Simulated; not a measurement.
# Ta2O5, r2SCAN with spin-orbit coupling: a self-consistent calculation at fixed positions

Program: an electronic-structure code (development build), plane waves with its own PAW datasets. The cell is strained, with displaced atoms. It was generated, and needn't be a real material.

## Input

Lengths are in Å, energies in eV and positions fractional. Keys for the starting density, mixing and convergence are left out.

```yaml
crystal:
  lattice:
    - [2.65350987, 2.36486403, -0.03243305]
    - [2.67176157, -2.38515914, -0.02554242]
    - [1.92493003, 0.00105291, -5.55277825]
  atoms:
    - { symbol: Ta, position: [0.22535245, 0.19661385, 0.74199365] }
    - { symbol: Ta, position: [0.80651961, 0.78919274, 0.27686971] }
    - { symbol: O, position: [0.34628519, 0.00799619, 0.06036853] }
    - { symbol: O, position: [0.98644342, 0.62032811, 0.94094239] }
    - { symbol: O, position: [0.77233196, 0.38811589, 0.685854] }
    - { symbol: O, position: [0.5950805, 0.23591738, 0.31646832] }
    - { symbol: O, position: [0.22298339, 0.80015161, 0.49310475] }
kpoints:
  mp_grid: { grid: [5, 5, 3], shift: [0.5, 0.0, 0.0] }
magnetization:
  noncollinear: true
  spin_orbit: true
scf:
  occupations: { method: cold, width: 0.1065 }
hamiltonian:
  pseudopotentials: { kind: paw_fr }
  xc: r2scan
basis:
  ecutwfc: 500
```

## Result

- Free energy: -22686.2839 eV per cell, -3240.8977 eV per atom (its zero depends on the PAW datasets)
- Energy extrapolated to zero smearing: -22686.2839 eV per cell
- Valence electrons: 56
- k-points at the start of the run: 38
- Spin: spinor wavefunctions, with every site's spin moment under 0.01 μB

Electrons near each atom are the smooth valence density's integral over a sphere (radii in Å: Ta 1.40, O 0.95). The spheres may overlap, only waves up to 11 Å⁻¹ are summed, and the values aren't ionic charges.

| Atom | Electrons |
|---|---|
| Ta 1 | 11.86 |
| Ta 2 | 11.79 |
| O 3 | 5.82 |
| O 4 | 5.76 |
| O 5 | 5.97 |
| O 6 | 5.97 |
| O 7 | 5.82 |

Long-wave Fourier components of the smooth valence density, as its integral over the cell times exp(-iG·r), in electrons:

| h k l | d, Å | Re | Im |
|---|---|---|---|
| 0 0 1 | 5.532 | -1.72 | -0.11 |
| 0 1 0 | 3.462 | 3.74 | -0.08 |
| 1 0 0 | 3.434 | 3.26 | -1.25 |
| 0 1 1 | 3.297 | 11.3 | -5.58 |
| 1 0 1 | 3.281 | 11.6 | 3.28 |
| 0 0 2 | 2.766 | -6.54 | 1.77 |
| 0 1 -1 | 2.670 | -7.88 | 6.19 |
| 1 0 -1 | 2.653 | -5.68 | -7.01 |
| 1 1 1 | 2.643 | -0.22 | -1.16 |
| 1 1 0 | 2.506 | -6.17 | -0.66 |
| 0 1 2 | 2.455 | -2.43 | 8.32 |
| 1 0 2 | 2.452 | -1.85 | -7.85 |
| 1 -1 0 | 2.375 | -3.64 | -14.6 |
| 1 1 2 | 2.279 | -4.30 | -2.26 |

This state isn't known to be the ground state.
